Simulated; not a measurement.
# Ca2Ti2Si2O10, a composed functional: a self-consistent calculation at fixed positions

Program: an electronic-structure code (development build), plane waves with its own PAW datasets. The cell matches entry 9005929 of the Crystallography Open Database, at 1.021 times its volume per atom.

## Input

Lengths are in Å, energies in eV and positions fractional. Keys for the starting density, mixing and convergence are left out.

```yaml
crystal:
  lattice:
    - [-7.12225725, 0.0, 0.0]
    - [-1.33283267, -4.40863756, 3.0364203]
    - [-1.33283267, 4.40863756, 3.0364203]
  atoms:
    - { symbol: Ca, position: [0.75, 0.8308, 0.1692] }
    - { symbol: Ca, position: [0.25, 0.1692, 0.8308] }
    - { symbol: Ti, position: [0.5, 0.5, 0.5] }
    - { symbol: Ti, position: [0.0, 0.5, 0.5] }
    - { symbol: Si, position: [0.25, 0.8181, 0.1819] }
    - { symbol: Si, position: [0.75, 0.1819, 0.8181] }
    - { symbol: O, position: [0.25, 0.4301, 0.5699] }
    - { symbol: O, position: [0.75, 0.5699, 0.4301] }
    - { symbol: O, position: [0.0901, 0.115, 0.2504] }
    - { symbol: O, position: [0.4099, 0.7496, 0.885] }
    - { symbol: O, position: [0.9099, 0.885, 0.7496] }
    - { symbol: O, position: [0.5901, 0.2504, 0.115] }
    - { symbol: O, position: [0.6175, 0.1883, 0.6063] }
    - { symbol: O, position: [0.8825, 0.3937, 0.8117] }
    - { symbol: O, position: [0.3825, 0.8117, 0.3937] }
    - { symbol: O, position: [0.1175, 0.6063, 0.1883] }
kpoints:
  mp_grid: { grid: [3, 4, 4], shift: [0.0, 0.0, 0.0] }
magnetization:
  spin_polarized: false
scf:
  occupations: { method: methfessel_paxton, width: 0.1513 }
  lower_state_search: "off"
hamiltonian:
  pseudopotentials: { kind: paw }
  xc: { exchange: { rpw86: 0.82, b88: 0.18 }, correlation: pbe }
basis:
  ecutwfc: 420
```

## Result

- Free energy: -15742.5297 eV per cell, -983.9081 eV per atom (its zero depends on the PAW datasets)
- Energy extrapolated to zero smearing: -15742.5297 eV per cell
- Valence electrons: 112
- k-points at the start of the run: 17
- Spin: not polarised

Electrons near each atom are the smooth valence density's integral over a sphere (radii in Å: Ca 1.40, Ti 1.40, Si 1.40, O 0.95). The spheres may overlap, only waves up to 11 Å⁻¹ are summed, and the values aren't ionic charges.

| Atom | Electrons |
|---|---|
| Ca 1 | 8.49 |
| Ca 2 | 8.49 |
| Ti 3 | 11.80 |
| Ti 4 | 11.80 |
| Si 5 | 6.83 |
| Si 6 | 6.83 |
| O 7 | 5.77 |
| O 8 | 5.77 |
| O 9 | 5.84 |
| O 10 | 5.84 |
| O 11 | 5.84 |
| O 12 | 5.84 |
| O 13 | 5.83 |
| O 14 | 5.83 |
| O 15 | 5.83 |
| O 16 | 5.83 |

Long-wave Fourier components of the smooth valence density, as its integral over the cell times exp(-iG·r), in electrons:

| h k l | d, Å | Re | Im |
|---|---|---|---|
| 0 0 1 | 5.001 | -15.9 | 0.00 |
| 0 1 0 | 5.001 | -15.9 | 0.00 |
| 1 0 1 | 4.812 | 3.00 | 0.00 |
| 1 1 0 | 4.812 | -3.00 | 0.00 |
| 0 1 -1 | 4.409 | 10.2 | 0.00 |
| 1 1 -1 | 3.652 | 0.40 | 0.00 |
| 1 -1 1 | 3.652 | -0.40 | 0.00 |
| 1 0 -1 | 3.455 | 1.46 | 0.00 |
| 1 -1 0 | 3.455 | -1.46 | 0.00 |
| 2 0 1 | 3.272 | -27.9 | 0.00 |
| 2 1 0 | 3.272 | -27.9 | 0.00 |
| 2 0 0 | 3.261 | 1.07 | 0.00 |
| 0 1 1 | 3.036 | 29.7 | 0.00 |
| 2 1 1 | 2.871 | -7.21 | 0.00 |

This state isn't known to be the ground state.
